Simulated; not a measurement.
# C4Sr2B4, a composed functional: a self-consistent calculation at fixed positions

Program: an electronic-structure code (development build), plane waves with its own PAW datasets. The cell is a known structure type with other elements put in, then strained and with its atoms displaced. It was generated, and needn't be a real material.

## Input

Lengths are in Å, energies in eV and positions fractional. Keys for the starting density, mixing and convergence are left out.

```yaml
crystal:
  lattice:
    - [3.752477, 0.012126, 0.110774]
    - [0.012126, 3.74026, 0.046873]
    - [0.229667, 0.097182, 7.697233]
  atoms:
    - { symbol: C, position: [0.21539, 0.506579, 0.231515] }
    - { symbol: C, position: [0.463544, 0.805238, 0.732151] }
    - { symbol: C, position: [0.824521, 0.522917, 0.261553] }
    - { symbol: C, position: [0.505376, 0.164849, 0.768204] }
    - { symbol: Sr, position: [0.947747, 0.967995, 0.005553] }
    - { symbol: Sr, position: [0.96878, 0.026922, 0.519315] }
    - { symbol: B, position: [0.533169, 0.221321, 0.240559] }
    - { symbol: B, position: [0.253544, 0.489788, 0.752278] }
    - { symbol: B, position: [0.460394, 0.787584, 0.25902] }
    - { symbol: B, position: [0.811225, 0.496956, 0.780854] }
kpoints:
  mp_grid: { grid: [3, 3, 2], shift: [0, 0, 0] }
magnetization:
  spin_polarized: false
scf:
  occupations: { method: fermi_dirac }
hamiltonian:
  pseudopotentials: { kind: paw }
  xc:
    exchange: pbe
    correlation: pbe
    exx: { coeff: 0.372, omega: 0.257 }
basis:
  ecutwfc: 420
```

## Result

The hybrid ran on the mesh above. Its free energy and density were then corrected to a 5×5×3 mesh, by adding the change that a PBE run showed between the two meshes.

- Free energy: -8722.1789 eV per cell, -872.2179 eV per atom (its zero depends on the PAW datasets)
- Valence electrons: 48
- k-points at the start of the run: 10
- Spin: not polarised

Electrons near each atom are the smooth valence density's integral over a sphere (radii in Å: C 1.06, Sr 1.40, B 1.15). The spheres may overlap, only waves up to 11 Å⁻¹ are summed, and the values aren't ionic charges.

| Atom | Electrons |
|---|---|
| C 1 | 4.51 |
| C 2 | 4.56 |
| C 3 | 4.31 |
| C 4 | 4.49 |
| Sr 5 | 8.31 |
| Sr 6 | 8.23 |
| B 7 | 3.65 |
| B 8 | 4.03 |
| B 9 | 3.83 |
| B 10 | 3.31 |

Long-wave Fourier components of the smooth valence density, as its integral over the cell times exp(-iG·r), in electrons:

| h k l | d, Å | Re | Im |
|---|---|---|---|
| 0 0 1 | 7.685 | 0.80 | 0.68 |
| 0 0 2 | 3.843 | -7.15 | -1.36 |
| 1 0 0 | 3.748 | 4.70 | 2.05 |
| 0 1 0 | 3.739 | 5.35 | 0.77 |
| 1 0 1 | 3.450 | 0.32 | -1.97 |
| 0 1 1 | 3.396 | 0.14 | 5.04 |
| 0 1 -1 | 3.330 | -0.96 | -2.65 |
| 1 0 -1 | 3.292 | -0.36 | 3.09 |
| 1 0 2 | 2.766 | 11.9 | 1.96 |
| 0 1 2 | 2.714 | 12.6 | -1.74 |
| 1 1 0 | 2.654 | 4.00 | 2.29 |
| 0 1 -2 | 2.647 | 11.1 | 1.09 |
| 1 -1 0 | 2.640 | 2.60 | 2.04 |
| 1 0 -2 | 2.607 | 12.5 | 3.68 |

This state isn't known to be the ground state.
